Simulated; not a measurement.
# C4B4Tb2, PBE: a self-consistent calculation at fixed positions

Program: an electronic-structure code (development build), plane waves with its own PAW datasets. The cell is strained, with displaced atoms. It was generated, and needn't be a real material.

## Input

Lengths are in Å, energies in eV and positions fractional. Keys for the starting density, mixing and convergence are left out.

```yaml
crystal:
  lattice:
    - [5.373116, 0.011845, 0.111705]
    - [0.011845, 5.75673, 0.205244]
    - [0.074862, 0.13755, 3.631908]
  atoms:
    - { symbol: C, position: [0.168778, 0.669658, 0.507776] }
    - { symbol: C, position: [0.331897, 0.163003, 0.492192] }
    - { symbol: C, position: [0.839921, 0.330102, 0.501211] }
    - { symbol: C, position: [0.671156, 0.836822, 0.500212] }
    - { symbol: B, position: [0.365038, 0.859244, 0.488946] }
    - { symbol: B, position: [0.144553, 0.37231, 0.497195] }
    - { symbol: B, position: [0.638777, 0.127774, 0.502596] }
    - { symbol: B, position: [0.86815, 0.625899, 0.502136] }
    - { symbol: Tb, position: [0.997221, 0.004321, 0.00343] }
    - { symbol: Tb, position: [0.497256, 0.503163, 0.007747] }
kpoints:
  mp_grid: { grid: [4, 3, 5], shift: [0.5, 0.0, 0.5] }
magnetization:
  spin_polarized: false
scf:
  occupations: { method: fermi_dirac }
  lower_state_search: "off"
hamiltonian:
  pseudopotentials: { kind: paw }
  xc: pbe
basis:
  ecutwfc: 420
```

## Result

- Free energy: -21508.1384 eV per cell, -2150.8138 eV per atom (its zero depends on the PAW datasets)
- Energy extrapolated to zero smearing: -21507.3618 eV per cell
- Valence electrons: 66
- k-points at the start of the run: 30
- Spin: not polarised

Electrons near each atom are the smooth valence density's integral over a sphere (radii in Å: C 1.06, B 1.15, Tb 1.40). The spheres may overlap, only waves up to 11 Å⁻¹ are summed, and the values aren't ionic charges.

| Atom | Electrons |
|---|---|
| C 1 | 4.17 |
| C 2 | 4.07 |
| C 3 | 4.08 |
| C 4 | 4.10 |
| B 5 | 3.50 |
| B 6 | 3.48 |
| B 7 | 3.44 |
| B 8 | 3.42 |
| Tb 9 | 16.92 |
| Tb 10 | 16.92 |

Long-wave Fourier components of the smooth valence density, as its integral over the cell times exp(-iG·r), in electrons:

| h k l | d, Å | Re | Im |
|---|---|---|---|
| 0 1 0 | 5.745 | 0.09 | -0.02 |
| 1 0 0 | 5.370 | 0.16 | -0.15 |
| 1 1 0 | 3.927 | 21.5 | -0.06 |
| 1 -1 0 | 3.919 | 21.3 | 1.46 |
| 0 0 1 | 3.622 | 8.28 | -1.02 |
| 0 1 1 | 3.171 | -0.21 | -0.01 |
| 1 0 1 | 3.062 | -0.26 | 0.61 |
| 0 1 -1 | 2.967 | 0.06 | -0.30 |
| 1 0 -1 | 2.947 | 0.03 | -0.38 |
| 0 2 0 | 2.872 | 17.3 | -1.09 |
| 1 1 1 | 2.776 | 26.0 | -0.82 |
| 1 -1 -1 | 2.687 | 25.4 | 1.51 |
| 2 0 0 | 2.685 | 16.1 | 0.93 |
| 1 -1 1 | 2.634 | 24.8 | -0.20 |

This state isn't known to be the ground state.
